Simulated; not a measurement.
# S8CuFeCr4As, LDA: a self-consistent calculation at fixed positions

Program: an electronic-structure code (development build), plane waves with its own PAW datasets. The cell is a crystal's, with a point defect. It was generated, and needn't be a real material.

## Input

Lengths are in Å, energies in eV and positions fractional. Keys for the starting density, mixing and convergence are left out.

```yaml
crystal:
  lattice:
    - [-0.057616, 5.120693, 5.149663]
    - [5.128773, -0.031929, 5.123976]
    - [5.200181, 5.166414, -0.103337]
  atoms:
    - { symbol: S, position: [0.606805, 0.618251, 0.605749] }
    - { symbol: S, position: [0.161376, 0.61656, 0.6068] }
    - { symbol: S, position: [0.610224, 0.615566, 0.15384] }
    - { symbol: S, position: [0.621683, 0.152841, 0.62336] }
    - { symbol: S, position: [0.143994, 0.131852, 0.124861] }
    - { symbol: S, position: [0.614497, 0.129666, 0.124452] }
    - { symbol: S, position: [0.136631, 0.133078, 0.606878] }
    - { symbol: S, position: [0.121913, 0.613471, 0.132769] }
    - { symbol: Cu, position: [0.753443, 0.748179, 0.740074] }
    - { symbol: Fe, position: [0.989029, 0.002548, 0.004629] }
    - { symbol: Cr, position: [0.372013, 0.372734, 0.389016] }
    - { symbol: Cr, position: [0.864708, 0.374294, 0.363798] }
    - { symbol: Cr, position: [0.376919, 0.379177, 0.864638] }
    - { symbol: Cr, position: [0.369967, 0.865346, 0.378968] }
    - { symbol: As, position: [0.209273, 0.763211, 0.770172] }
kpoints:
  mp_grid: { grid: [3, 3, 3], shift: [0.0, 0.0, 0.5] }
magnetization:
  spin_polarized: false
scf:
  occupations: { method: fermi_dirac }
  lower_state_search: "off"
hamiltonian:
  pseudopotentials: { kind: paw }
  xc: lda
basis:
  ecutwfc: 420
```

## Result

- Free energy: -35996.0508 eV per cell, -2399.7367 eV per atom (its zero depends on the PAW datasets)
- Energy extrapolated to zero smearing: -35995.6046 eV per cell
- Valence electrons: 154
- k-points at the start of the run: 14
- Spin: not polarised

Electrons near each atom are the smooth valence density's integral over a sphere (radii in Å: S 1.32, Cu 1.40, Fe 1.40, Cr 1.40, As 1.40). The spheres may overlap, only waves up to 11 Å⁻¹ are summed, and the values aren't ionic charges.

| Atom | Electrons |
|---|---|
| S 1 | 5.40 |
| S 2 | 5.57 |
| S 3 | 5.27 |
| S 4 | 5.29 |
| S 5 | 5.27 |
| S 6 | 5.25 |
| S 7 | 5.42 |
| S 8 | 5.43 |
| Cu 9 | 18.35 |
| Fe 10 | 15.75 |
| Cr 11 | 13.19 |
| Cr 12 | 13.19 |
| Cr 13 | 13.52 |
| Cr 14 | 13.50 |
| As 15 | 14.95 |

Long-wave Fourier components of the smooth valence density, as its integral over the cell times exp(-iG·r), in electrons:

| h k l | d, Å | Re | Im |
|---|---|---|---|
| 0 0 1 | 6.066 | -5.31 | 11.7 |
| 1 0 0 | 5.995 | -2.14 | -13.8 |
| 0 1 0 | 5.957 | -4.50 | 11.8 |
| 1 1 1 | 5.907 | -7.79 | 13.3 |
| 0 1 1 | 5.192 | -12.5 | 0.66 |
| 1 1 0 | 5.187 | 12.5 | 3.24 |
| 1 0 1 | 5.159 | 13.5 | 1.68 |
| 1 0 -1 | 3.716 | 18.2 | -1.17 |
| 0 1 -1 | 3.686 | 39.6 | -0.48 |
| 1 1 2 | 3.664 | 17.2 | 5.22 |
| 1 -1 0 | 3.655 | 17.9 | -3.10 |
| 2 1 1 | 3.631 | 39.4 | 4.42 |
| 1 2 1 | 3.625 | 17.4 | 2.26 |
| 1 1 -1 | 3.162 | 29.6 | 18.5 |

This state isn't known to be the ground state.
